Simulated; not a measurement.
# Sr3Sb4Li4, PBE: a self-consistent calculation at fixed positions

Program: an electronic-structure code (development build), plane waves with its own PAW datasets. The cell is a crystal's, with a point defect. It was generated, and needn't be a real material.

## Input

Lengths are in Å, energies in eV and positions fractional. Keys for the starting density, mixing and convergence are left out.

```yaml
crystal:
  lattice:
    - [0.130562, 5.193755, -0.032478]
    - [-0.271152, -0.049915, 7.773086]
    - [7.97859, 2.833731, -4.189118]
  atoms:
    - { symbol: Sr, position: [0.473482, 0.043099, 0.020371] }
    - { symbol: Sr, position: [0.048844, 0.308346, 0.974886] }
    - { symbol: Sb, position: [0.034941, 0.672596, 0.026921] }
    - { symbol: Sb, position: [0.272227, 0.208992, 0.441665] }
    - { symbol: Sb, position: [0.774543, 0.764778, 0.552415] }
    - { symbol: Sr, position: [0.318636, 0.637447, 0.232865] }
    - { symbol: Sb, position: [0.572148, 0.357144, 0.76252] }
    - { symbol: Li, position: [0.840624, 0.381051, 0.370745] }
    - { symbol: Li, position: [0.247565, 0.020032, 0.641127] }
    - { symbol: Li, position: [0.753988, 0.948031, 0.358371] }
    - { symbol: Li, position: [0.140772, 0.639353, 0.666016] }
kpoints:
  mp_grid: { grid: [4, 3, 3], shift: [0.5, 0.5, 0.0] }
magnetization:
  spin_polarized: false
scf:
  occupations: { method: fermi_dirac }
  lower_state_search: "off"
hamiltonian:
  pseudopotentials: { kind: paw }
  xc: pbe
basis:
  ecutwfc: 420
```

## Result

- Free energy: -37391.3614 eV per cell, -3399.2147 eV per atom (its zero depends on the PAW datasets)
- Energy extrapolated to zero smearing: -37391.2848 eV per cell
- Valence electrons: 102
- k-points at the start of the run: 18
- Spin: not polarised

Electrons near each atom are the smooth valence density's integral over a sphere (radii in Å: Sr 1.40, Sb 1.40, Li 1.40). The spheres may overlap, only waves up to 11 Å⁻¹ are summed, and the values aren't ionic charges.

| Atom | Electrons |
|---|---|
| Sr 1 | 8.00 |
| Sr 2 | 8.33 |
| Sb 3 | 13.31 |
| Sb 4 | 13.05 |
| Sb 5 | 13.15 |
| Sr 6 | 8.13 |
| Sb 7 | 12.99 |
| Li 8 | 2.62 |
| Li 9 | 2.61 |
| Li 10 | 2.65 |
| Li 11 | 2.47 |

Long-wave Fourier components of the smooth valence density, as its integral over the cell times exp(-iG·r), in electrons:

| h k l | d, Å | Re | Im |
|---|---|---|---|
| 0 0 1 | 7.755 | 0.03 | 2.91 |
| 0 1 -1 | 7.144 | -16.6 | 5.29 |
| 0 1 0 | 6.749 | -8.89 | -1.05 |
| 1 0 1 | 4.998 | -5.16 | -13.3 |
| 1 0 0 | 4.845 | 0.91 | -6.88 |
| 0 1 -2 | 4.451 | -11.2 | 6.01 |
| 1 -1 1 | 4.332 | -16.7 | 6.40 |
| 1 1 0 | 4.293 | -19.6 | 14.7 |
| 0 1 1 | 4.168 | -0.44 | -2.32 |
| 1 -1 2 | 3.923 | 1.42 | 1.63 |
| 0 2 -1 | 3.879 | 27.4 | -3.39 |
| 0 0 2 | 3.878 | 19.6 | -1.90 |
| 1 1 1 | 3.761 | 7.12 | 11.1 |
| 1 0 2 | 3.761 | 24.4 | -6.19 |

This state isn't known to be the ground state.
